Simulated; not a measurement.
# Tl8Hf4S12, r2SCAN: a self-consistent calculation at fixed positions

Program: an electronic-structure code (development build), plane waves with its own PAW datasets. The cell is disordered. It was generated, and needn't be a real material.

## Input

Lengths are in Å, energies in eV and positions fractional. Keys for the starting density, mixing and convergence are left out.

```yaml
crystal:
  lattice:
    - [9.265726, -1.003432, 1.281016]
    - [-0.611057, 8.46324, -0.019322]
    - [-0.18893, 1.300498, 8.158893]
  atoms:
    - { symbol: Tl, position: [0.88793, 0.365318, 0.455129] }
    - { symbol: Tl, position: [0.80793, 0.719554, 0.297591] }
    - { symbol: Tl, position: [0.722658, 0.430815, 0.10183] }
    - { symbol: Tl, position: [0.027406, 0.470116, 0.882805] }
    - { symbol: Tl, position: [0.099798, 0.120533, 0.986546] }
    - { symbol: Tl, position: [0.215943, 0.97221, 0.374727] }
    - { symbol: Tl, position: [0.951179, 0.752651, 0.626602] }
    - { symbol: Tl, position: [0.719677, 0.786785, 0.916208] }
    - { symbol: Hf, position: [0.462526, 0.265381, 0.88895] }
    - { symbol: Hf, position: [0.492229, 0.272367, 0.452796] }
    - { symbol: Hf, position: [0.299777, 0.52229, 0.121757] }
    - { symbol: Hf, position: [0.625401, 0.021099, 0.186325] }
    - { symbol: S, position: [0.515245, 0.956368, 0.754957] }
    - { symbol: S, position: [0.209052, 0.363827, 0.632763] }
    - { symbol: S, position: [0.018747, 0.102819, 0.60847] }
    - { symbol: S, position: [0.716898, 0.915175, 0.532599] }
    - { symbol: S, position: [0.477565, 0.6398, 0.423961] }
    - { symbol: S, position: [0.012628, 0.773312, 0.998291] }
    - { symbol: S, position: [0.342454, 0.89952, 0.037412] }
    - { symbol: S, position: [0.156481, 0.616988, 0.435574] }
    - { symbol: S, position: [0.940003, 0.07214, 0.315131] }
    - { symbol: S, position: [0.809201, 0.141944, 0.82568] }
    - { symbol: S, position: [0.327133, 0.721488, 0.673507] }
    - { symbol: S, position: [0.258622, 0.025223, 0.709638] }
kpoints:
  mp_grid: { grid: [2, 3, 3], shift: [0.5, 0.5, 0.0] }
magnetization:
  spin_polarized: false
scf:
  occupations: { method: fermi_dirac, width: 0.1139 }
  lower_state_search: "off"
hamiltonian:
  pseudopotentials: { kind: paw }
  xc: r2scan
total_charge: -1
basis:
  ecutwfc: 500
```

## Result

- Free energy: -165450.4905 eV per cell, -6893.7704 eV per atom (its zero depends on the PAW datasets)
- Energy extrapolated to zero smearing: -165450.0841 eV per cell
- Valence electrons: 281
- k-points at the start of the run: 9
- Spin: not polarised

Electrons near each atom are the smooth valence density's integral over a sphere (radii in Å: Tl 1.40, Hf 1.40, S 1.32). The spheres may overlap, only waves up to 11 Å⁻¹ are summed, and the values aren't ionic charges.

| Atom | Electrons |
|---|---|
| Tl 1 | 11.21 |
| Tl 2 | 11.28 |
| Tl 3 | 11.27 |
| Tl 4 | 11.25 |
| Tl 5 | 11.22 |
| Tl 6 | 11.23 |
| Tl 7 | 11.29 |
| Tl 8 | 11.25 |
| Hf 9 | 23.50 |
| Hf 10 | 23.47 |
| Hf 11 | 23.42 |
| Hf 12 | 23.49 |
| S 13 | 5.07 |
| S 14 | 5.07 |
| S 15 | 5.14 |
| S 16 | 5.14 |
| S 17 | 5.04 |
| S 18 | 5.19 |
| S 19 | 5.14 |
| S 20 | 5.13 |
| S 21 | 5.19 |
| S 22 | 5.09 |
| S 23 | 4.99 |
| S 24 | 5.13 |

Long-wave Fourier components of the smooth valence density, as its integral over the cell times exp(-iG·r), in electrons:

| h k l | d, Å | Re | Im |
|---|---|---|---|
| 1 0 0 | 9.184 | -24.2 | -1.13 |
| 0 1 0 | 8.219 | 5.94 | -24.1 |
| 0 0 1 | 8.097 | 15.6 | -19.4 |
| 1 -1 0 | 6.824 | 2.78 | -16.5 |
| 1 0 1 | 6.494 | 2.87 | 12.7 |
| 0 1 1 | 6.357 | -0.09 | -0.01 |
| 1 0 -1 | 5.725 | -23.4 | -19.1 |
| 1 1 0 | 5.603 | -17.9 | 53.9 |
| 1 -1 -1 | 5.360 | -13.3 | 12.0 |
| 0 1 -1 | 5.317 | -14.1 | -2.82 |
| 1 1 1 | 5.104 | -3.68 | -4.08 |
| 1 -1 1 | 5.087 | 17.3 | 29.1 |
| 2 0 0 | 4.592 | 9.41 | 5.74 |
| 2 -1 0 | 4.391 | 6.86 | 8.78 |

This state isn't known to be the ground state.
